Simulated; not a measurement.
# NaVNi2F11, a composed functional: a self-consistent calculation at fixed positions

Program: an electronic-structure code (development build), plane waves with its own PAW datasets. The cell is a known structure type with other elements put in, at an estimated volume. It was generated, and needn't be a real material.

## Input

Lengths are in Å, energies in eV and positions fractional. Keys for the starting density, mixing and convergence are left out.

```yaml
crystal:
  lattice:
    - [4.50193298, 3.34033469, 0.0]
    - [4.50193298, -3.34033469, 0.0]
    - [3.38469837, 0.0, -6.87255921]
  atoms:
    - { symbol: Na, position: [0.0, 0.0, 0.0] }
    - { symbol: V, position: [0.0, 0.0, 0.5] }
    - { symbol: Ni, position: [0.50168, 0.50168, 0.76714] }
    - { symbol: Ni, position: [0.49832, 0.49832, 0.23286] }
    - { symbol: F, position: [0.5, 0.5, 0.5] }
    - { symbol: F, position: [0.331, 0.669, 0.0] }
    - { symbol: F, position: [0.669, 0.331, 0.0] }
    - { symbol: F, position: [0.2537, 0.2537, 0.3511] }
    - { symbol: F, position: [0.7463, 0.7463, 0.6489] }
    - { symbol: F, position: [0.2652, 0.2652, 0.8918] }
    - { symbol: F, position: [0.7348, 0.7348, 0.1082] }
    - { symbol: F, position: [0.222, 0.8012, 0.6926] }
    - { symbol: F, position: [0.1988, 0.778, 0.3074] }
    - { symbol: F, position: [0.778, 0.1988, 0.3074] }
    - { symbol: F, position: [0.8012, 0.222, 0.6926] }
kpoints:
  mp_grid: { grid: [4, 4, 3], shift: [0.0, 0.0, 0.0] }
magnetization:
  spin_polarized: false
scf:
  occupations: { method: methfessel_paxton, width: 0.0629 }
  lower_state_search: "off"
hamiltonian:
  pseudopotentials: { kind: paw }
  xc: { exchange: { slater: 0.79, b88: 0.21 }, correlation: pbe }
basis:
  ecutwfc: 420
```

## Result

- Free energy: -24526.5953 eV per cell, -1635.1064 eV per atom (its zero depends on the PAW datasets)
- Energy extrapolated to zero smearing: -24526.5954 eV per cell
- Valence electrons: 135
- k-points at the start of the run: 17
- Spin: not polarised

Electrons near each atom are the smooth valence density's integral over a sphere (radii in Å: Na 1.40, V 1.40, Ni 1.38, F 0.96). The spheres may overlap, only waves up to 11 Å⁻¹ are summed, and the values aren't ionic charges.

| Atom | Electrons |
|---|---|
| Na 1 | 8.47 |
| V 2 | 11.91 |
| Ni 3 | 17.68 |
| Ni 4 | 17.68 |
| F 5 | 6.58 |
| F 6 | 6.58 |
| F 7 | 6.58 |
| F 8 | 6.59 |
| F 9 | 6.59 |
| F 10 | 6.58 |
| F 11 | 6.58 |
| F 12 | 6.59 |
| F 13 | 6.59 |
| F 14 | 6.59 |
| F 15 | 6.59 |

Long-wave Fourier components of the smooth valence density, as its integral over the cell times exp(-iG·r), in electrons:

| h k l | d, Å | Re | Im |
|---|---|---|---|
| 0 0 1 | 6.873 | 0.34 | 0.00 |
| 0 1 0 | 5.148 | -21.4 | 0.00 |
| 1 0 0 | 5.148 | -21.4 | 0.00 |
| 0 1 1 | 4.823 | -10.7 | 0.00 |
| 1 0 1 | 4.823 | -10.7 | 0.00 |
| 1 1 1 | 4.444 | -0.85 | 0.00 |
| 1 1 0 | 4.039 | 64.5 | 0.00 |
| 0 1 -1 | 3.656 | -5.70 | 0.00 |
| 1 0 -1 | 3.656 | -5.70 | 0.00 |
| 1 1 2 | 3.485 | -15.2 | 0.00 |
| 0 0 2 | 3.436 | -12.5 | 0.00 |
| 1 -1 0 | 3.340 | 45.8 | 0.00 |
| 0 1 2 | 3.322 | 48.5 | 0.00 |
| 1 0 2 | 3.322 | 48.5 | 0.00 |

This state isn't known to be the ground state.
